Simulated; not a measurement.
# Lu4Ni2P4, BLYP: a self-consistent calculation at fixed positions

Program: an electronic-structure code (development build), plane waves with its own PAW datasets. The cell is a known structure type with other elements put in, at an estimated volume. It was generated, and needn't be a real material.

## Input

Lengths are in Å, energies in eV and positions fractional. Keys for the starting density, mixing and convergence are left out.

```yaml
crystal:
  lattice:
    - [5.919507, 0.0, 0.0]
    - [2.959753, -6.282226, 0.0]
    - [0.0, 0.0, -5.195909]
  atoms:
    - { symbol: Lu, position: [0.78674, 0.42652, 0.75] }
    - { symbol: Lu, position: [0.21326, 0.57348, 0.25] }
    - { symbol: Lu, position: [0.41364, 0.17272, 0.75] }
    - { symbol: Lu, position: [0.58636, 0.82728, 0.25] }
    - { symbol: Ni, position: [0.0, 0.0, 0.0] }
    - { symbol: Ni, position: [0.0, 0.0, 0.5] }
    - { symbol: P, position: [0.27219, 0.79576, 0.75] }
    - { symbol: P, position: [0.72781, 0.20424, 0.25] }
    - { symbol: P, position: [0.06795, 0.20424, 0.25] }
    - { symbol: P, position: [0.93205, 0.79576, 0.75] }
kpoints:
  mp_grid: { grid: [4, 3, 4], shift: [0.0, 0.0, 0.5] }
magnetization:
  spin_polarized: false
scf:
  occupations: { method: gaussian, width: 0.033 }
  lower_state_search: "off"
hamiltonian:
  pseudopotentials: { kind: paw }
  xc: blyp
basis:
  ecutwfc: 420
```

## Result

- Free energy: -73761.1327 eV per cell, -7376.1133 eV per atom (its zero depends on the PAW datasets)
- Energy extrapolated to zero smearing: -73761.1278 eV per cell
- Valence electrons: 156
- k-points at the start of the run: 14
- Spin: not polarised

Electrons near each atom are the smooth valence density's integral over a sphere (radii in Å: Lu 1.40, Ni 1.38, P 1.39). The spheres may overlap, only waves up to 11 Å⁻¹ are summed, and the values aren't ionic charges.

| Atom | Electrons |
|---|---|
| Lu 1 | 22.83 |
| Lu 2 | 22.83 |
| Lu 3 | 22.81 |
| Lu 4 | 22.81 |
| Ni 5 | 18.84 |
| Ni 6 | 18.84 |
| P 7 | 5.43 |
| P 8 | 5.43 |
| P 9 | 5.43 |
| P 10 | 5.43 |

Long-wave Fourier components of the smooth valence density, as its integral over the cell times exp(-iG·r), in electrons:

| h k l | d, Å | Re | Im |
|---|---|---|---|
| 0 1 0 | 6.282 | 18.8 | 0.00 |
| 1 0 0 | 5.355 | 11.1 | 0.00 |
| 1 1 0 | 5.355 | 11.2 | 0.00 |
| 0 1 1 | 4.004 | 41.5 | 0.00 |
| 0 1 -1 | 4.004 | -41.5 | 0.00 |
| 1 0 1 | 3.729 | -14.5 | 0.00 |
| 1 0 -1 | 3.729 | 14.5 | 0.00 |
| 1 1 1 | 3.729 | 14.5 | 0.00 |
| 1 1 -1 | 3.729 | -14.5 | 0.00 |
| 1 2 0 | 3.419 | 6.02 | 0.00 |
| 1 -1 0 | 3.419 | 6.01 | 0.00 |
| 0 2 0 | 3.141 | 22.7 | 0.00 |
| 2 1 0 | 2.960 | 91.2 | 0.00 |
| 1 2 1 | 2.856 | -61.7 | 0.00 |

This state isn't known to be the ground state.
